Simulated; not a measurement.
# BaMg2Eu2Ge2, PBE: a self-consistent calculation at fixed positions

Program: an electronic-structure code (development build), plane waves with its own PAW datasets. The cell is a known structure type with other elements put in, then strained and with its atoms displaced. It was generated, and needn't be a real material.

## Input

Lengths are in Å, energies in eV and positions fractional. Keys for the starting density, mixing and convergence are left out.

```yaml
crystal:
  lattice:
    - [5.070606, -0.055328, 0.069947]
    - [-2.583218, 4.538311, -0.27624]
    - [0.164236, -3.533998, 9.859953]
  atoms:
    - { symbol: Ba, position: [0.060351, 0.023961, 0.010488] }
    - { symbol: Mg, position: [0.805048, 0.703456, 0.602723] }
    - { symbol: Mg, position: [0.133318, 0.192129, 0.394573] }
    - { symbol: Eu, position: [0.459642, 0.82844, 0.269155] }
    - { symbol: Eu, position: [0.628871, 0.147188, 0.702026] }
    - { symbol: Ge, position: [0.658234, 0.493538, 0.294511] }
    - { symbol: Ge, position: [0.267687, 0.478918, 0.722166] }
kpoints:
  mp_grid: { grid: [4, 4, 2], shift: [0.5, 0.5, 0.0] }
magnetization:
  spin_polarized: false
scf:
  occupations: { method: fermi_dirac }
  lower_state_search: "off"
hamiltonian:
  pseudopotentials: { kind: paw }
  xc: pbe
basis:
  ecutwfc: 420
```

## Result

- Free energy: -35906.8834 eV per cell, -5129.5548 eV per atom (its zero depends on the PAW datasets)
- Energy extrapolated to zero smearing: -35906.0024 eV per cell
- Valence electrons: 92
- k-points at the start of the run: 16
- Spin: not polarised

Electrons near each atom are the smooth valence density's integral over a sphere (radii in Å: Ba 1.40, Mg 1.40, Eu 1.40, Ge 1.40). The spheres may overlap, only waves up to 11 Å⁻¹ are summed, and the values aren't ionic charges.

| Atom | Electrons |
|---|---|
| Ba 1 | 7.32 |
| Mg 2 | 8.90 |
| Mg 3 | 8.92 |
| Eu 4 | 14.94 |
| Eu 5 | 14.85 |
| Ge 6 | 13.01 |
| Ge 7 | 12.85 |

Long-wave Fourier components of the smooth valence density, as its integral over the cell times exp(-iG·r), in electrons:

| h k l | d, Å | Re | Im |
|---|---|---|---|
| 0 0 1 | 9.655 | -19.1 | -1.00 |
| 0 0 2 | 4.827 | -34.6 | -2.77 |
| 0 1 -1 | 4.511 | -4.72 | 3.46 |
| 1 -1 0 | 4.350 | 7.61 | 5.87 |
| 1 -1 1 | 4.348 | -8.70 | -7.17 |
| 1 0 0 | 4.310 | -14.7 | 3.73 |
| 1 0 -1 | 4.226 | 3.98 | -12.9 |
| 0 1 0 | 4.165 | -3.76 | -1.62 |
| 0 1 -2 | 4.013 | 7.49 | -0.51 |
| 1 0 1 | 3.698 | 4.40 | 0.33 |
| 1 -1 -1 | 3.670 | 1.66 | 7.36 |
| 1 -1 2 | 3.666 | 15.8 | -3.64 |
| 1 0 -2 | 3.544 | 19.6 | -3.53 |
| 0 1 1 | 3.378 | 15.4 | -1.29 |

This state isn't known to be the ground state.
